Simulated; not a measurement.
# CF3H, a composed functional: a self-consistent calculation at fixed positions

Program: an electronic-structure code (development build), plane waves with its own PAW datasets. The system is an isolated atom, molecule or cluster in a periodic box.

## Input

Lengths are in Å, energies in eV and positions fractional. Keys for the starting density, mixing and convergence are left out.

```yaml
crystal:
  lattice:
    - [11.373252, 0.0, 0.0]
    - [0.0, 11.36998, 0.0]
    - [0.0, 0.0, 11.958651]
  atoms:
    - { symbol: C, position: [0.500980861, 0.51235188, 0.500987815] }
    - { symbol: F, position: [0.561083587, 0.521765993, 0.582569409] }
    - { symbol: F, position: [0.438916413, 0.439042714, 0.552103203] }
    - { symbol: F, position: [0.445441279, 0.482383837, 0.417430591] }
    - { symbol: H, position: [0.55345911, 0.560957286, 0.459925425] }
kpoints:
  mp_grid: { grid: [1, 1, 1], shift: [0.0, 0.0, 0.0] }
magnetization:
  spin_polarized: false
scf:
  occupations: { method: fermi_dirac }
  lower_state_search: "off"
hamiltonian:
  pseudopotentials: { kind: paw }
  xc:
    exchange: { pbe: { weight: 1.0, kappa: 0.893, mu: 0.2622 } }
    correlation: lda
basis:
  ecutwfc: 420
```

## Result

- Free energy: -2729.0319 eV per cell, -545.8064 eV per atom (its zero depends on the PAW datasets)
- Energy extrapolated to zero smearing: -2729.0319 eV per cell
- Valence electrons: 26
- k-points at the start of the run: 1
- Spin: not polarised

Electrons near each atom are the smooth valence density's integral over a sphere (radii in Å: C 1.06, F 0.96, H 0.66). The spheres may overlap, only waves up to 11 Å⁻¹ are summed, and the values aren't ionic charges.

| Atom | Electrons |
|---|---|
| C 1 | 7.62 |
| F 2 | 7.13 |
| F 3 | 7.13 |
| F 4 | 7.09 |
| H 5 | 1.16 |

Long-wave Fourier components of the smooth valence density, as its integral over the cell times exp(-iG·r), in electrons:

| h k l | d, Å | Re | Im |
|---|---|---|---|
| 0 0 1 | 11.959 | -23.2 | 2.01 |
| 1 0 0 | 11.373 | -23.9 | -2.02 |
| 0 1 0 | 11.370 | -24.7 | -1.80 |
| 1 0 1 | 8.241 | 19.8 | 0.12 |
| 1 0 -1 | 8.241 | 22.8 | 3.66 |
| 0 1 1 | 8.240 | 22.1 | -0.15 |
| 0 1 -1 | 8.240 | 21.9 | 3.49 |
| 1 1 0 | 8.041 | 21.0 | 3.45 |
| 1 -1 0 | 8.041 | 24.4 | 0.20 |
| 1 1 1 | 6.673 | -17.2 | -1.95 |
| 1 1 -1 | 6.673 | -20.1 | -4.48 |
| 1 -1 1 | 6.673 | -20.2 | 1.72 |
| 1 -1 -1 | 6.673 | -23.4 | -2.13 |
| 0 0 2 | 5.979 | 15.8 | -3.61 |

This state isn't known to be the ground state.
